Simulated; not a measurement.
# In2Li2O4, PBE: a self-consistent calculation at fixed positions

Program: an electronic-structure code (development build), plane waves with its own PAW datasets. The cell is strained, with displaced atoms. It was generated, and needn't be a real material.

## Input

Lengths are in Å, energies in eV and positions fractional. Keys for the starting density, mixing and convergence are left out.

```yaml
crystal:
  lattice:
    - [-0.048905, 4.443228, 0.006897]
    - [4.401045, -0.048905, -0.05637]
    - [2.236251, 2.189798, -4.838115]
  atoms:
    - { symbol: In, position: [0.004919, 0.006112, 0.002698] }
    - { symbol: In, position: [0.744358, 0.204613, 0.475243] }
    - { symbol: Li, position: [0.449926, 0.532433, 0.967817] }
    - { symbol: Li, position: [0.25424, 0.765579, 0.515679] }
    - { symbol: O, position: [0.217118, 0.254864, 0.501948] }
    - { symbol: O, position: [0.980848, 0.420218, 0.982679] }
    - { symbol: O, position: [0.431211, 0.006735, 0.006994] }
    - { symbol: O, position: [0.808375, 0.795319, 0.530995] }
kpoints:
  mp_grid: { grid: [5, 5, 4], shift: [0.0, 0.5, 0.0] }
magnetization:
  spin_polarized: false
scf:
  occupations: { method: fermi_dirac }
  lower_state_search: "off"
hamiltonian:
  pseudopotentials: { kind: paw }
  xc: pbe
basis:
  ecutwfc: 420
```

## Result

- Free energy: -13873.5553 eV per cell, -1734.1944 eV per atom (its zero depends on the PAW datasets)
- Energy extrapolated to zero smearing: -13873.5547 eV per cell
- Valence electrons: 56
- k-points at the start of the run: 51
- Spin: not polarised

Electrons near each atom are the smooth valence density's integral over a sphere (radii in Å: In 1.40, Li 1.40, O 0.95). The spheres may overlap, only waves up to 11 Å⁻¹ are summed, and the values aren't ionic charges.

| Atom | Electrons |
|---|---|
| In 1 | 12.14 |
| In 2 | 12.02 |
| Li 3 | 2.97 |
| Li 4 | 3.08 |
| O 5 | 5.59 |
| O 6 | 5.76 |
| O 7 | 5.66 |
| O 8 | 5.78 |

Long-wave Fourier components of the smooth valence density, as the integral over the cell of the density times exp(-iG·r), in electrons:

| h k l | d, Å | Re | Im |
|---|---|---|---|
| 0 0 1 | 4.812 | 0.15 | 0.47 |
| 0 1 1 | 4.040 | 1.39 | 2.79 |
| 1 0 0 | 4.037 | 10.1 | 4.25 |
| 1 0 1 | 4.029 | 5.69 | -8.47 |
| 0 1 0 | 3.963 | 11.7 | -9.43 |
| 1 -1 0 | 3.161 | 0.71 | 3.07 |
| 1 1 1 | 3.092 | 0.62 | -10.6 |
| 1 -1 -1 | 2.667 | 0.86 | -3.23 |
| 0 1 2 | 2.624 | 12.5 | -8.73 |
| 1 1 2 | 2.620 | 2.33 | 2.26 |
| 1 -1 1 | 2.618 | 0.69 | 0.06 |
| 1 0 -1 | 2.604 | 2.85 | -6.95 |
| 1 0 2 | 2.598 | 6.17 | 1.85 |
| 1 1 0 | 2.583 | 1.98 | -0.52 |

This state isn't known to be the ground state.
